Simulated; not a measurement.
# La2Co2O3Se2, r2SCAN: a self-consistent calculation at fixed positions

Program: an electronic-structure code (development build), plane waves with its own PAW datasets. The cell is strained, with displaced atoms. It was generated, and needn't be a real material.

## Input

Lengths are in Å, energies in eV and positions fractional. Keys for the starting density, mixing and convergence are left out.

```yaml
crystal:
  lattice:
    - [0.056052, 4.040736, -0.01128]
    - [4.078949, 0.056052, -0.005565]
    - [2.080097, 2.073928, -9.006975]
  atoms:
    - { symbol: La, position: [0.614853, 0.717434, 0.661423] }
    - { symbol: La, position: [0.302652, 0.331696, 0.392663] }
    - { symbol: Co, position: [0.991853, 0.506107, 0.025693] }
    - { symbol: Co, position: [0.476123, 0.963329, 0.025033] }
    - { symbol: O, position: [0.243164, 0.771697, 0.473305] }
    - { symbol: O, position: [0.720541, 0.285427, 0.499983] }
    - { symbol: O, position: [0.532814, 0.473383, 0.002341] }
    - { symbol: Se, position: [0.124106, 0.100794, 0.827703] }
    - { symbol: Se, position: [0.888455, 0.851758, 0.211785] }
kpoints:
  mp_grid: { grid: [5, 5, 2], shift: [0.0, 0.0, 0.5] }
magnetization:
  spin_polarized: false
scf:
  occupations: { method: fermi_dirac, width: 0.0146 }
  lower_state_search: "off"
hamiltonian:
  pseudopotentials: { kind: paw }
  xc: r2scan
basis:
  ecutwfc: 500
```

## Result

- Free energy: -35462.4959 eV per cell, -3940.2773 eV per atom (its zero depends on the PAW datasets)
- Energy extrapolated to zero smearing: -35462.4944 eV per cell
- Valence electrons: 106
- k-points at the start of the run: 25
- Spin: not polarised

Electrons near each atom are the smooth valence density's integral over a sphere (radii in Å: La 1.40, Co 1.39, O 0.95, Se 1.40). The spheres may overlap, only waves up to 11 Å⁻¹ are summed, and the values aren't ionic charges.

| Atom | Electrons |
|---|---|
| La 1 | 8.14 |
| La 2 | 8.61 |
| Co 3 | 16.59 |
| Co 4 | 16.51 |
| O 5 | 5.79 |
| O 6 | 5.78 |
| O 7 | 5.66 |
| Se 8 | 15.17 |
| Se 9 | 15.10 |

Long-wave Fourier components of the smooth valence density, as its integral over the cell times exp(-iG·r), in electrons:

| h k l | d, Å | Re | Im |
|---|---|---|---|
| 0 0 1 | 8.998 | 24.6 | -5.51 |
| 0 0 2 | 4.499 | 22.9 | -2.01 |
| 0 1 1 | 3.979 | 14.4 | 5.42 |
| 0 1 0 | 3.975 | 7.84 | 6.19 |
| 1 0 1 | 3.946 | 14.2 | -4.21 |
| 1 0 0 | 3.937 | 6.74 | -2.96 |
| 0 1 2 | 3.377 | 0.87 | -1.38 |
| 0 1 -1 | 3.368 | -6.13 | 0.22 |
| 1 0 2 | 3.359 | 2.25 | -0.01 |
| 1 0 -1 | 3.342 | -2.78 | 3.00 |
| 0 0 3 | 2.999 | 5.71 | -10.2 |
| 1 1 1 | 2.910 | -1.01 | -2.11 |
| 1 -1 0 | 2.831 | -1.66 | -5.40 |
| 1 1 2 | 2.774 | -2.90 | 2.88 |

This state isn't known to be the ground state.
